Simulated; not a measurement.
# Dy2Ag4, r2SCAN +U: a self-consistent calculation at fixed positions

Program: an electronic-structure code (development build), plane waves with its own PAW datasets. The cell matches entry 1509788 of the Crystallography Open Database, at 0.967 times its volume per atom.

## Input

Lengths are in Å, energies in eV and positions fractional. Keys for the starting density, mixing and convergence are left out.

```yaml
crystal:
  lattice:
    - [-3.64172336, 3.64172336, 9.08502695]
    - [1.82086168, -1.82086168, 4.54251348]
    - [1.82086168, 1.82086168, -4.54251348]
  atoms:
    - { symbol: Dy, position: [0.0, 0.0, 0.0], spin: 5.0 }
    - { symbol: Dy, position: [0.5, 0.0, 0.0], spin: -5.0 }
    - { symbol: Ag, position: [0.1635, 0.327, 0.0], spin: 0.0 }
    - { symbol: Ag, position: [0.6635, 0.327, 0.0], spin: 0.0 }
    - { symbol: Ag, position: [0.3365, 0.673, 0.0], spin: 0.0 }
    - { symbol: Ag, position: [0.8365, 0.673, 0.0], spin: 0.0 }
kpoints:
  mp_grid: { grid: [3, 5, 7], shift: [0.0, 0.5, 0.0] }
magnetization:
  spin_polarized: true
scf:
  occupations: { method: gaussian, width: 0.191 }
hamiltonian:
  pseudopotentials: { kind: paw }
  xc: r2scan
  hubbard:
    projectors: all-electron-ortho-atomic
    sites: [{ species: Dy, l: f, u_eff: 3.21 }]
basis:
  ecutwfc: 500
```

## Result

- Free energy: -51653.2906 eV per cell, -8608.8818 eV per atom (its zero depends on the PAW datasets)
- Energy extrapolated to zero smearing: -51653.2668 eV per cell
- Valence electrons: 116
- k-points at the start of the run: 53
- Spin: collinear
- Total spin moment of the cell: about 0.0 μB

Electrons near each atom are the smooth valence density's integral over a sphere (radii in Å: Dy 1.40, Ag 1.40). The spheres may overlap, only waves up to 11 Å⁻¹ are summed, and the values aren't ionic charges. The spin moments are the program's own, from other spheres that don't overlap.

| Atom | Electrons | Spin moment, μB |
|---|---|---|
| Dy 1 | 17.75 | 5.09 |
| Dy 2 | 17.75 | -5.09 |
| Ag 3 | 18.20 | 0.00 |
| Ag 4 | 18.20 | 0.00 |
| Ag 5 | 18.20 | 0.00 |
| Ag 6 | 18.20 | 0.00 |

Long-wave Fourier components of the smooth valence density, as its integral over the cell times exp(-iG·r), in electrons:

| h k l | d, Å | Re | Im |
|---|---|---|---|
| 2 1 -1 | 4.543 | -4.21 | 0.00 |
| 0 1 -1 | 3.380 | 1.46 | 0.00 |
| 0 1 0 | 3.380 | 1.45 | 0.00 |
| 2 0 -1 | 3.380 | 1.45 | 0.00 |
| 2 0 0 | 3.380 | 1.46 | 0.00 |
| 0 0 1 | 2.575 | 66.5 | 0.00 |
| 2 -1 0 | 2.575 | 66.6 | 0.00 |
| 2 2 -2 | 2.329 | 59.9 | 0.00 |
| 2 2 -1 | 2.329 | 59.9 | 0.00 |
| 4 1 -2 | 2.329 | 59.9 | 0.00 |
| 4 1 -1 | 2.329 | 59.9 | 0.00 |
| 4 2 -2 | 2.271 | 5.62 | 0.00 |
| 0 2 -1 | 2.240 | -2.21 | 0.00 |
| 2 1 -2 | 2.240 | -2.22 | 0.00 |

This state isn't known to be the ground state. An open f shell has many self-consistent states, and a run often ends in a higher one.
